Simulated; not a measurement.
# Ca4B4, PBEsol: a self-consistent calculation at fixed positions

Program: an electronic-structure code (development build), plane waves with its own PAW datasets. The cell is a known structure type with other elements put in, at an estimated volume, with no exact symmetry. It was generated, and needn't be a real material.

## Input

Lengths are in Å, energies in eV and positions fractional. Keys for the starting density, mixing and convergence are left out.

```yaml
crystal:
  lattice:
    - [3.9716988, -0.03831709, -0.02869232]
    - [2.04301202, -5.99037486, -0.04010724]
    - [0.04280546, -0.02576108, -5.96460078]
  atoms:
    - { symbol: Ca, position: [0.44924, 0.104606, 0.7562] }
    - { symbol: Ca, position: [0.55457, 0.887981, 0.254495] }
    - { symbol: B, position: [0.09818, 0.812697, 0.937281] }
    - { symbol: B, position: [0.904826, 0.19609, 0.444625] }
    - { symbol: B, position: [0.902567, 0.190362, 0.05797] }
    - { symbol: B, position: [0.09311, 0.801926, 0.558212] }
    - { symbol: Ca, position: [0.729237, 0.548475, 0.747009] }
    - { symbol: Ca, position: [0.28861, 0.453518, 0.244733] }
kpoints:
  mp_grid: { grid: [5, 3, 3], shift: [0.5, 0.5, 0.0] }
magnetization:
  spin_polarized: false
scf:
  occupations: { method: cold, width: 0.0184 }
  lower_state_search: "off"
hamiltonian:
  pseudopotentials: { kind: paw }
  xc: pbesol
basis:
  ecutwfc: 420
```

## Result

- Free energy: -7781.2398 eV per cell, -972.6550 eV per atom (its zero depends on the PAW datasets)
- Energy extrapolated to zero smearing: -7781.2397 eV per cell
- Valence electrons: 52
- k-points at the start of the run: 23
- Spin: not polarised

Electrons near each atom are the smooth valence density's integral over a sphere (radii in Å: Ca 1.40, B 1.15). The spheres may overlap, only waves up to 11 Å⁻¹ are summed, and the values aren't ionic charges.

| Atom | Electrons |
|---|---|
| Ca 1 | 8.60 |
| Ca 2 | 8.59 |
| B 3 | 2.39 |
| B 4 | 2.36 |
| B 5 | 2.38 |
| B 6 | 2.39 |
| Ca 7 | 8.58 |
| Ca 8 | 8.57 |

Long-wave Fourier components of the smooth valence density, as its integral over the cell times exp(-iG·r), in electrons:

| h k l | d, Å | Re | Im |
|---|---|---|---|
| 0 1 0 | 5.970 | 0.61 | 0.40 |
| 0 0 1 | 5.964 | 0.15 | 0.12 |
| 0 1 1 | 4.237 | 2.14 | -0.18 |
| 0 1 -1 | 4.202 | -1.81 | -0.72 |
| 1 1 0 | 3.790 | -7.87 | -0.04 |
| 1 0 0 | 3.747 | -8.92 | 0.31 |
| 1 1 1 | 3.223 | 6.70 | -0.36 |
| 1 0 1 | 3.188 | -6.86 | 0.23 |
| 1 1 -1 | 3.175 | -6.53 | 1.08 |
| 1 0 -1 | 3.157 | 6.50 | -1.09 |
| 0 2 0 | 2.985 | 7.33 | 0.01 |
| 0 0 2 | 2.982 | -18.2 | 0.19 |
| 1 2 0 | 2.838 | -2.70 | -0.49 |
| 1 -1 0 | 2.785 | -2.06 | -0.07 |

This state isn't known to be the ground state.
